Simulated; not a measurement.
# YB12, LDA: a self-consistent calculation at fixed positions

Program: an electronic-structure code (development build), plane waves with its own PAW datasets. The cell is disordered. It was generated, and needn't be a real material.

## Input

Lengths are in Å, energies in eV and positions fractional. Keys for the starting density, mixing and convergence are left out.

```yaml
crystal:
  lattice:
    - [5.020569, -0.713912, 0.142568]
    - [-0.293913, 3.807811, -0.987949]
    - [-0.359284, -0.314261, 5.69439]
  atoms:
    - { symbol: "Y", position: [0.823053, 0.081874, 0.236697] }
    - { symbol: B, position: [0.428907, 0.590725, 0.307249] }
    - { symbol: B, position: [0.176486, 0.592968, 0.689686] }
    - { symbol: B, position: [0.113565, 0.088785, 0.60433] }
    - { symbol: B, position: [0.414505, 0.230052, 0.454827] }
    - { symbol: B, position: [0.241568, 0.831425, 0.154162] }
    - { symbol: B, position: [0.729324, 0.38721, 0.666338] }
    - { symbol: B, position: [0.523165, 0.694897, 0.844165] }
    - { symbol: B, position: [0.223341, 0.203115, 0.969662] }
    - { symbol: B, position: [0.919349, 0.85777, 0.798624] }
    - { symbol: B, position: [0.590149, 0.313128, 0.943362] }
    - { symbol: B, position: [0.964588, 0.460469, 0.941275] }
    - { symbol: B, position: [0.639762, 0.884375, 0.595442] }
kpoints:
  mp_grid: { grid: [4, 5, 4], shift: [0.5, 0.5, 0.0] }
magnetization:
  spin_polarized: false
scf:
  occupations: { method: gaussian, width: 0.0269 }
  lower_state_search: "off"
hamiltonian:
  pseudopotentials: { kind: paw }
  xc: lda
basis:
  ecutwfc: 420
```

## Result

- Free energy: -5531.7172 eV per cell, -425.5167 eV per atom (its zero depends on the PAW datasets)
- Energy extrapolated to zero smearing: -5531.7161 eV per cell
- Valence electrons: 47
- k-points at the start of the run: 40
- Spin: not polarised

Electrons near each atom are the smooth valence density's integral over a sphere (radii in Å: Y 1.40, B 1.15). The spheres may overlap, only waves up to 11 Å⁻¹ are summed, and the values aren't ionic charges.

| Atom | Electrons |
|---|---|
| Y 1 | 9.37 |
| B 2 | 2.91 |
| B 3 | 2.97 |
| B 4 | 3.01 |
| B 5 | 3.00 |
| B 6 | 2.86 |
| B 7 | 3.43 |
| B 8 | 3.16 |
| B 9 | 3.02 |
| B 10 | 3.41 |
| B 11 | 3.12 |
| B 12 | 3.22 |
| B 13 | 3.08 |

Long-wave Fourier components of the smooth valence density, as its integral over the cell times exp(-iG·r), in electrons:

| h k l | d, Å | Re | Im |
|---|---|---|---|
| 0 0 1 | 5.429 | 1.86 | -0.06 |
| 1 0 0 | 4.929 | 1.07 | 4.35 |
| 1 0 -1 | 3.841 | -0.11 | 0.32 |
| 0 1 0 | 3.660 | 3.97 | -3.15 |
| 0 1 -1 | 3.598 | 1.59 | 5.76 |
| 1 0 1 | 3.484 | 4.00 | -0.14 |
| 1 -1 0 | 3.338 | 1.20 | 4.87 |
| 1 -1 1 | 3.168 | 4.18 | 0.23 |
| 0 0 2 | 2.714 | -4.14 | -0.72 |
| 1 1 -1 | 2.700 | -1.93 | 4.10 |
| 0 1 1 | 2.674 | -3.16 | -4.55 |
| 1 1 0 | 2.655 | 4.82 | 1.93 |
| 1 -1 -1 | 2.602 | -5.24 | -1.32 |
| 0 1 -2 | 2.602 | -3.15 | 0.30 |

This state isn't known to be the ground state.
